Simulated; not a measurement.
# Na6Mo2O6N2, a composed functional: a self-consistent calculation at fixed positions

Program: an electronic-structure code (development build), plane waves with its own PAW datasets. The cell matches entry 1533541 of the Crystallography Open Database, at 1.047 times its volume per atom.

## Input

Lengths are in Å, energies in eV and positions fractional. Keys for the starting density, mixing and convergence are left out.

```yaml
crystal:
  lattice:
    - [7.358319, 0.0, 0.0]
    - [0.0, 6.346414, 0.0]
    - [0.0, 0.0, 5.725766]
  atoms:
    - { symbol: Na, position: [0.244, 0.3277, 0.984] }
    - { symbol: Na, position: [0.256, 0.6723, 0.484] }
    - { symbol: Na, position: [0.756, 0.3277, 0.984] }
    - { symbol: Na, position: [0.744, 0.6723, 0.484] }
    - { symbol: Mo, position: [0.0, 0.8257, 0.0] }
    - { symbol: Mo, position: [0.5, 0.1743, 0.5] }
    - { symbol: O, position: [0.2056, 0.6902, 0.8975] }
    - { symbol: O, position: [0.2944, 0.3098, 0.3975] }
    - { symbol: O, position: [0.7944, 0.6902, 0.8975] }
    - { symbol: O, position: [0.7056, 0.3098, 0.3975] }
    - { symbol: Na, position: [0.5, 0.8386, 0.981] }
    - { symbol: Na, position: [0.0, 0.1614, 0.481] }
    - { symbol: "N", position: [0.5, 0.173, 0.8194] }
    - { symbol: "N", position: [0.0, 0.827, 0.3194] }
    - { symbol: O, position: [0.0, 0.101, 0.8975] }
    - { symbol: O, position: [0.5, 0.899, 0.3975] }
kpoints:
  mp_grid: { grid: [3, 3, 3], shift: [0.5, 0.0, 0.0] }
magnetization:
  spin_polarized: false
scf:
  occupations: { method: gaussian, width: 0.02 }
  lower_state_search: "off"
hamiltonian:
  pseudopotentials: { kind: paw }
  xc: { exchange: r2scan, correlation: pbe }
basis:
  ecutwfc: 500
```

## Result

- Free energy: -23058.3796 eV per cell, -1441.1487 eV per atom (its zero depends on the PAW datasets)
- Energy extrapolated to zero smearing: -23058.3796 eV per cell
- Valence electrons: 128
- k-points at the start of the run: 8
- Spin: not polarised

Electrons near each atom are the smooth valence density's integral over a sphere (radii in Å: Na 1.40, Mo 1.40, O 0.95, N 1.02). The spheres may overlap, only waves up to 11 Å⁻¹ are summed, and the values aren't ionic charges.

| Atom | Electrons |
|---|---|
| Na 1 | 8.36 |
| Na 2 | 8.36 |
| Na 3 | 8.36 |
| Na 4 | 8.36 |
| Mo 5 | 13.80 |
| Mo 6 | 13.80 |
| O 7 | 5.75 |
| O 8 | 5.75 |
| O 9 | 5.75 |
| O 10 | 5.75 |
| Na 11 | 8.33 |
| Na 12 | 8.33 |
| N 13 | 4.91 |
| N 14 | 4.91 |
| O 15 | 5.74 |
| O 16 | 5.74 |

Long-wave Fourier components of the smooth valence density, as its integral over the cell times exp(-iG·r), in electrons:

| h k l | d, Å | Re | Im |
|---|---|---|---|
| 0 1 0 | 6.346 | 9.50 | 0.00 |
| 1 1 0 | 4.806 | 0.00 | 11.8 |
| 1 -1 0 | 4.806 | 0.00 | -11.8 |
| 1 0 1 | 4.519 | 16.1 | 0.29 |
| 1 0 -1 | 4.519 | 16.1 | -0.29 |
| 0 1 1 | 4.251 | 0.09 | 11.3 |
| 0 1 -1 | 4.251 | -0.09 | 11.3 |
| 1 1 1 | 3.681 | 3.42 | -0.75 |
| 1 1 -1 | 3.681 | 3.42 | 0.75 |
| 1 -1 1 | 3.681 | 3.42 | -0.75 |
| 1 -1 -1 | 3.681 | 3.42 | 0.75 |
| 2 0 0 | 3.679 | 4.44 | 0.00 |
| 2 1 0 | 3.183 | 44.5 | 0.00 |
| 2 -1 0 | 3.183 | 44.5 | 0.00 |

This state isn't known to be the ground state.
